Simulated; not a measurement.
# S6Ge2Hg2, r2SCAN: a self-consistent calculation at fixed positions

Program: an electronic-structure code (development build), plane waves with its own PAW datasets. The cell is a known structure type with other elements put in, then strained and with its atoms displaced. It was generated, and needn't be a real material.

## Input

Lengths are in Å, energies in eV and positions fractional. Keys for the starting density, mixing and convergence are left out.

```yaml
crystal:
  lattice:
    - [6.282115, 0.05147, -0.029058]
    - [-3.019879, 5.317427, 0.104788]
    - [-1.983058, -1.819135, 6.584592]
  atoms:
    - { symbol: S, position: [0.077986, 0.326158, 0.166863] }
    - { symbol: S, position: [0.926129, 0.653003, 0.816219] }
    - { symbol: S, position: [0.287038, 0.270613, 0.755771] }
    - { symbol: S, position: [0.726214, 0.748135, 0.263528] }
    - { symbol: S, position: [0.485138, 0.153961, 0.276291] }
    - { symbol: S, position: [0.513526, 0.878563, 0.717616] }
    - { symbol: Ge, position: [0.407098, 0.392146, 0.304653] }
    - { symbol: Ge, position: [0.53735, 0.552711, 0.691948] }
    - { symbol: Hg, position: [0.918153, 0.299953, 0.66286] }
    - { symbol: Hg, position: [0.155193, 0.773706, 0.362829] }
kpoints:
  mp_grid: { grid: [4, 4, 3], shift: [0.0, 0.5, 0.5] }
magnetization:
  spin_polarized: false
scf:
  occupations: { method: fermi_dirac }
  lower_state_search: "off"
hamiltonian:
  pseudopotentials: { kind: paw }
  xc: r2scan
basis:
  ecutwfc: 500
```

## Result

- Free energy: -41691.9089 eV per cell, -4169.1909 eV per atom (its zero depends on the PAW datasets)
- Energy extrapolated to zero smearing: -41691.8863 eV per cell
- Valence electrons: 104
- k-points at the start of the run: 24
- Spin: not polarised

Electrons near each atom are the smooth valence density's integral over a sphere (radii in Å: S 1.32, Ge 1.40, Hg 1.40). The spheres may overlap, only waves up to 11 Å⁻¹ are summed, and the values aren't ionic charges.

| Atom | Electrons |
|---|---|
| S 1 | 5.74 |
| S 2 | 5.51 |
| S 3 | 5.78 |
| S 4 | 5.27 |
| S 5 | 5.98 |
| S 6 | 5.44 |
| Ge 7 | 14.65 |
| Ge 8 | 14.11 |
| Hg 9 | 18.69 |
| Hg 10 | 18.56 |

Long-wave Fourier components of the smooth valence density, as its integral over the cell times exp(-iG·r), in electrons:

| h k l | d, Å | Re | Im |
|---|---|---|---|
| 0 0 1 | 6.605 | -27.2 | 1.74 |
| 1 -1 0 | 5.300 | 2.40 | -0.37 |
| 0 1 0 | 5.176 | -22.8 | -3.76 |
| 1 0 0 | 5.108 | -0.34 | -9.40 |
| 1 0 -1 | 5.027 | 20.8 | 1.40 |
| 0 1 -1 | 4.676 | -5.46 | 5.86 |
| 1 -1 -1 | 4.413 | 23.7 | 4.19 |
| 1 -1 1 | 3.902 | -10.9 | -0.70 |
| 0 1 1 | 3.658 | 14.0 | -9.25 |
| 1 0 1 | 3.473 | -20.2 | 7.47 |
| 1 0 -2 | 3.397 | -8.71 | 3.21 |
| 0 0 2 | 3.303 | -38.8 | 1.08 |
| 0 1 -2 | 3.162 | 33.5 | -0.10 |
| 1 1 -1 | 3.124 | -42.7 | 3.57 |

This state isn't known to be the ground state.
